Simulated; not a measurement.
# K2CdSe2O5, r2SCAN: a self-consistent calculation at fixed positions

Program: an electronic-structure code (development build), plane waves with its own PAW datasets. The cell is a crystal's, with a point defect. It was generated, and needn't be a real material.

## Input

Lengths are in Å, energies in eV and positions fractional. Keys for the starting density, mixing and convergence are left out.

```yaml
crystal:
  lattice:
    - [5.539598, -0.011627, 0.069042]
    - [-2.779868, 4.733949, 0.03831]
    - [0.083252, -3.058858, 6.412538]
  atoms:
    - { symbol: K, position: [0.789203, 0.609877, 0.410082] }
    - { symbol: K, position: [0.196836, 0.394005, 0.591929] }
    - { symbol: Cd, position: [0.996894, 0.031169, 0.024928] }
    - { symbol: Se, position: [0.647867, 0.267532, 0.872167] }
    - { symbol: Se, position: [0.353405, 0.716, 0.124575] }
    - { symbol: O, position: [0.742852, 0.026333, 0.756749] }
    - { symbol: O, position: [0.72785, 0.480253, 0.733142] }
    - { symbol: O, position: [0.296086, 0.034016, 0.756594] }
    - { symbol: O, position: [0.251872, 0.992053, 0.236314] }
    - { symbol: O, position: [0.272665, 0.494867, 0.244438] }
kpoints:
  mp_grid: { grid: [4, 4, 3], shift: [0.0, 0.0, 0.0] }
magnetization:
  spin_polarized: false
scf:
  occupations: { method: tetrahedron }
  lower_state_search: "off"
hamiltonian:
  pseudopotentials: { kind: paw }
  xc: r2scan
basis:
  ecutwfc: 500
```

## Result

- Free energy: -25150.8085 eV per cell, -2515.0808 eV per atom (its zero depends on the PAW datasets)
- Valence electrons: 100
- k-points at the start of the run: 26
- Spin: not polarised

Electrons near each atom are the smooth valence density's integral over a sphere (radii in Å: K 1.40, Cd 1.40, Se 1.40, O 0.95). The spheres may overlap, only waves up to 11 Å⁻¹ are summed, and the values aren't ionic charges.

| Atom | Electrons |
|---|---|
| K 1 | 7.85 |
| K 2 | 7.85 |
| Cd 3 | 18.66 |
| Se 4 | 17.33 |
| Se 5 | 16.33 |
| O 6 | 5.88 |
| O 7 | 5.78 |
| O 8 | 5.77 |
| O 9 | 5.69 |
| O 10 | 5.91 |

Long-wave Fourier components of the smooth valence density, as its integral over the cell times exp(-iG·r), in electrons:

| h k l | d, Å | Re | Im |
|---|---|---|---|
| 0 0 1 | 6.457 | 25.6 | 3.23 |
| 1 0 0 | 4.670 | 1.20 | -4.76 |
| 1 -1 0 | 4.642 | 2.32 | -0.73 |
| 0 1 -1 | 4.561 | -2.13 | -6.60 |
| 1 -1 1 | 4.303 | 11.4 | -1.17 |
| 0 1 0 | 4.299 | 6.69 | -5.60 |
| 1 0 -1 | 4.218 | 25.4 | 2.60 |
| 1 0 1 | 3.461 | -19.7 | -4.42 |
| 1 -1 -1 | 3.395 | -12.3 | 9.11 |
| 0 1 -2 | 3.333 | -10.2 | 2.02 |
| 0 0 2 | 3.229 | -5.67 | -5.92 |
| 0 1 1 | 3.041 | 38.8 | 0.38 |
| 1 -1 2 | 3.021 | 38.3 | 3.02 |
| 1 0 -2 | 2.955 | 42.1 | 8.53 |

This state isn't known to be the ground state.
